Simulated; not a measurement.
# BY, BLYP: a self-consistent calculation at fixed positions

Program: an electronic-structure code (development build), plane waves with its own PAW datasets. The cell is a known structure type with other elements put in, then strained and with its atoms displaced. It was generated, and needn't be a real material.

## Input

Lengths are in Å, energies in eV and positions fractional. Keys for the starting density, mixing and convergence are left out.

```yaml
crystal:
  lattice:
    - [3.42391, -0.00437, 0.014454]
    - [-0.00437, 3.382555, -0.02317]
    - [0.014454, -0.02317, 3.394759]
  atoms:
    - { symbol: B, position: [0.000236, 0.996078, 0.99959] }
    - { symbol: "Y", position: [0.506241, 0.509703, 0.492478] }
kpoints:
  mp_grid: { grid: [5, 5, 5], shift: [0.0, 0.0, 0.0] }
magnetization:
  spin_polarized: false
scf:
  occupations: { method: methfessel_paxton, width: 0.0215 }
  lower_state_search: "off"
hamiltonian:
  pseudopotentials: { kind: paw }
  xc: blyp
basis:
  ecutwfc: 420
```

## Result

- Free energy: -4016.9263 eV per cell, -2008.4632 eV per atom (its zero depends on the PAW datasets)
- Energy extrapolated to zero smearing: -4016.9263 eV per cell
- Valence electrons: 14
- k-points at the start of the run: 63
- Spin: not polarised

Electrons near each atom are the smooth valence density's integral over a sphere (radii in Å: B 1.15, Y 1.40). The spheres may overlap, only waves up to 11 Å⁻¹ are summed, and the values aren't ionic charges.

| Atom | Electrons |
|---|---|
| B 1 | 2.36 |
| Y 2 | 8.85 |

Long-wave Fourier components of the smooth valence density, as its integral over the cell times exp(-iG·r), in electrons:

| h k l | d, Å | Re | Im |
|---|---|---|---|
| 1 0 0 | 3.424 | -4.30 | 0.24 |
| 0 0 1 | 3.394 | -4.26 | -0.28 |
| 0 1 0 | 3.382 | -4.24 | 0.41 |
| 1 0 1 | 2.421 | 4.79 | 0.03 |
| 0 1 -1 | 2.413 | 4.75 | -0.40 |
| 1 -1 0 | 2.409 | 4.75 | 0.06 |
| 1 1 0 | 2.403 | 4.70 | -0.36 |
| 1 0 -1 | 2.400 | 4.69 | -0.34 |
| 0 1 1 | 2.380 | 4.62 | -0.03 |
| 1 -1 1 | 1.979 | -2.52 | -0.21 |
| 1 1 -1 | 1.965 | -2.48 | 0.43 |
| 1 1 1 | 1.958 | -2.50 | 0.16 |
| 1 -1 -1 | 1.950 | -2.49 | 0.06 |
| 2 0 0 | 1.712 | 2.10 | -0.15 |

This state isn't known to be the ground state.
